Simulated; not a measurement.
# ZnWO6Sr2, r2SCAN: a self-consistent calculation at fixed positions

Program: an electronic-structure code (development build), plane waves with its own PAW datasets. The cell is a slab in vacuum. It was generated, and needn't be a real material.

## Input

Lengths are in Å, energies in eV and positions fractional. Keys for the starting density, mixing and convergence are left out.

```yaml
crystal:
  lattice:
    - [5.596347, 0.0, 0.0]
    - [2.751422, -4.94761, 0.0]
    - [0.0, 0.0, 20.61535873]
  atoms:
    - { symbol: Zn, position: [0.219953, 0.187353, 0.58768605] }
    - { symbol: W, position: [0.862802, 0.880316, 0.47434159] }
    - { symbol: O, position: [0.505587, 0.048314, 0.53840888] }
    - { symbol: O, position: [0.065537, 0.047323, 0.53723506] }
    - { symbol: O, position: [0.249586, 0.693639, 0.41345581] }
    - { symbol: O, position: [0.688005, 0.684415, 0.41231395] }
    - { symbol: O, position: [0.048506, 0.501181, 0.53329405] }
    - { symbol: O, position: [0.680451, 0.247128, 0.41280324] }
    - { symbol: Sr, position: [0.218313, 0.202666, 0.41668091] }
    - { symbol: Sr, position: [0.5381, 0.543736, 0.53128752] }
kpoints:
  mp_grid: { grid: [4, 4, 1], shift: [0.0, 0.5, 0.0] }
magnetization:
  spin_polarized: false
scf:
  occupations: { method: fermi_dirac, width: 0.0178 }
  lower_state_search: "off"
hamiltonian:
  pseudopotentials: { kind: paw }
  xc: r2scan
efield:
  axis: 3
  dipole_correction: true
  amplitude: -0.044
basis:
  ecutwfc: 500
```

## Result

- Free energy: -24243.6870 eV per cell, -2424.3687 eV per atom (its zero depends on the PAW datasets)
- Energy extrapolated to zero smearing: -24243.6866 eV per cell
- Valence electrons: 82
- k-points at the start of the run: 8
- Spin: not polarised

Electrons near each atom are the smooth valence density's integral over a sphere (radii in Å: Zn 1.40, W 1.40, O 0.95, Sr 1.40). The spheres may overlap, only waves up to 11 Å⁻¹ are summed, and the values aren't ionic charges.

| Atom | Electrons |
|---|---|
| Zn 1 | 12.52 |
| W 2 | 11.86 |
| O 3 | 5.73 |
| O 4 | 5.70 |
| O 5 | 5.45 |
| O 6 | 5.45 |
| O 7 | 5.64 |
| O 8 | 5.46 |
| Sr 9 | 7.93 |
| Sr 10 | 7.96 |

Long-wave Fourier components of the smooth valence density, as its integral over the cell times exp(-iG·r), in electrons:

| h k l | d, Å | Re | Im |
|---|---|---|---|
| 0 0 1 | 20.615 | -74.6 | -4.36 |
| 0 0 2 | 10.308 | 54.7 | 6.33 |
| 0 0 3 | 6.872 | -28.9 | -4.61 |
| 0 0 4 | 5.154 | 4.49 | -0.51 |
| 0 1 0 | 4.948 | 7.85 | -5.37 |
| 1 0 0 | 4.891 | 3.75 | -6.20 |
| 1 1 0 | 4.851 | -8.84 | -1.46 |
| 0 1 1 | 4.811 | -1.76 | 5.91 |
| 0 1 -1 | 4.811 | -13.0 | 1.87 |
| 1 0 1 | 4.759 | 2.17 | 5.89 |
| 1 0 -1 | 4.759 | -9.86 | 3.34 |
| 1 1 1 | 4.723 | 11.4 | -4.47 |
| 1 1 -1 | 4.723 | 3.87 | 5.25 |
| 0 1 2 | 4.460 | -3.65 | -3.12 |

This state isn't known to be the ground state.
